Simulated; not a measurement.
# C3OH4, r2SCAN: a self-consistent calculation at fixed positions

Program: an electronic-structure code (development build), plane waves with its own PAW datasets. The system is an isolated atom, molecule or cluster in a periodic box.

## Input

Lengths are in Å, energies in eV and positions fractional. Keys for the starting density, mixing and convergence are left out.

```yaml
crystal:
  lattice:
    - [14.279489, 0.0, 0.0]
    - [0.0, 11.844116, 0.0]
    - [0.0, 0.0, 15.078582]
  atoms:
    - { symbol: C, position: [0.46354256, 0.502693391, 0.498165013] }
    - { symbol: C, position: [0.444455068, 0.500232043, 0.419313487] }
    - { symbol: C, position: [0.4776322, 0.514933941, 0.582155861] }
    - { symbol: O, position: [0.565966276, 0.471361101, 0.625285237] }
    - { symbol: H, position: [0.388065771, 0.526802017, 0.393809013] }
    - { symbol: H, position: [0.501424038, 0.467859408, 0.367500127] }
    - { symbol: H, position: [0.432426849, 0.532140592, 0.632499873] }
    - { symbol: H, position: [0.611934229, 0.522938768, 0.604587694] }
kpoints:
  mp_grid: { grid: [1, 1, 1], shift: [0.0, 0.0, 0.0] }
magnetization:
  spin_polarized: false
scf:
  occupations: { method: gaussian, width: 0.0304 }
  lower_state_search: "off"
hamiltonian:
  pseudopotentials: { kind: paw }
  xc: r2scan
basis:
  ecutwfc: 500
```

## Result

- Free energy: -1380.4286 eV per cell, -172.5536 eV per atom (its zero depends on the PAW datasets)
- Energy extrapolated to zero smearing: -1380.4286 eV per cell
- Valence electrons: 22
- k-points at the start of the run: 1
- Spin: not polarised

Electrons near each atom are the smooth valence density's integral over a sphere (radii in Å: C 1.06, O 0.95, H 0.66). The spheres may overlap, only waves up to 11 Å⁻¹ are summed, and the values aren't ionic charges.

| Atom | Electrons |
|---|---|
| C 1 | 4.82 |
| C 2 | 4.90 |
| C 3 | 4.73 |
| O 4 | 5.87 |
| H 5 | 1.05 |
| H 6 | 0.73 |
| H 7 | 0.96 |
| H 8 | 1.11 |

Long-wave Fourier components of the smooth valence density, as its integral over the cell times exp(-iG·r), in electrons:

| h k l | d, Å | Re | Im |
|---|---|---|---|
| 0 0 1 | 15.079 | -17.8 | 4.25 |
| 1 0 0 | 14.280 | -20.2 | -0.78 |
| 0 1 0 | 11.844 | -21.1 | -0.45 |
| 1 0 1 | 10.368 | 13.8 | -2.76 |
| 1 0 -1 | 10.368 | 18.9 | 4.97 |
| 0 1 1 | 9.314 | 17.4 | -3.86 |
| 0 1 -1 | 9.314 | 16.6 | 4.29 |
| 1 1 0 | 9.116 | 19.9 | 1.17 |
| 1 -1 0 | 9.116 | 18.7 | 0.33 |
| 1 1 1 | 7.801 | -14.0 | 2.75 |
| 1 1 -1 | 7.801 | -18.2 | -5.27 |
| 1 -1 1 | 7.801 | -12.5 | 2.56 |
| 1 -1 -1 | 7.801 | -18.0 | -4.28 |
| 0 0 2 | 7.539 | 7.70 | -5.64 |

This state isn't known to be the ground state.
